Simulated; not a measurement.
# PtSnHf, r2SCAN: a self-consistent calculation at fixed positions

Program: an electronic-structure code (development build), plane waves with its own PAW datasets. The cell is strained, with displaced atoms. It was generated, and needn't be a real material.

## Input

Lengths are in Å, energies in eV and positions fractional. Keys for the starting density, mixing and convergence are left out.

```yaml
crystal:
  lattice:
    - [0.045272, 3.059394, 3.001271]
    - [3.235414, 0.074777, 2.971765]
    - [3.248914, 3.043388, 0.061277]
  atoms:
    - { symbol: Pt, position: [0.531039, 0.493882, 0.48951] }
    - { symbol: Sn, position: [0.95418, 0.020697, 0.994493] }
    - { symbol: Hf, position: [0.282282, 0.212391, 0.307184] }
kpoints:
  mp_grid: { grid: [5, 5, 5], shift: [0.0, 0.0, 0.0] }
magnetization:
  spin_polarized: false
scf:
  occupations: { method: fermi_dirac, width: 0.1278 }
  lower_state_search: "off"
hamiltonian:
  pseudopotentials: { kind: paw }
  xc: r2scan
basis:
  ecutwfc: 500
```

## Result

- Free energy: -34307.3002 eV per cell, -11435.7667 eV per atom (its zero depends on the PAW datasets)
- Energy extrapolated to zero smearing: -34307.2637 eV per cell
- Valence electrons: 58
- k-points at the start of the run: 63
- Spin: not polarised

Electrons near each atom are the smooth valence density's integral over a sphere (radii in Å: Pt 1.40, Sn 1.40, Hf 1.40). The spheres may overlap, only waves up to 11 Å⁻¹ are summed, and the values aren't ionic charges.

| Atom | Electrons |
|---|---|
| Pt 1 | 17.29 |
| Sn 2 | 12.81 |
| Hf 3 | 24.63 |

Long-wave Fourier components of the smooth valence density, as the integral over the cell of the density times exp(-iG·r), in electrons:

| h k l | d, Å | Re | Im |
|---|---|---|---|
| 1 1 1 | 3.601 | 2.94 | 21.3 |
| 1 0 0 | 3.534 | -7.20 | -13.7 |
| 0 0 1 | 3.501 | -9.85 | -18.3 |
| 0 1 0 | 3.483 | 1.29 | -20.1 |
| 0 1 1 | 3.219 | 2.02 | 2.64 |
| 1 0 1 | 3.013 | 3.83 | 10.6 |
| 1 1 0 | 2.955 | 1.31 | -1.01 |
| 1 1 2 | 2.220 | 23.9 | -7.47 |
| 1 2 1 | 2.188 | 26.6 | -1.24 |
| 1 -1 0 | 2.179 | 24.5 | -5.00 |
| 1 0 -1 | 2.166 | 25.6 | 1.61 |
| 2 1 1 | 2.142 | 23.3 | -5.99 |
| 0 1 -1 | 2.078 | 22.7 | 6.04 |
| 1 2 2 | 1.935 | -6.06 | -10.1 |

This state isn't known to be the ground state.
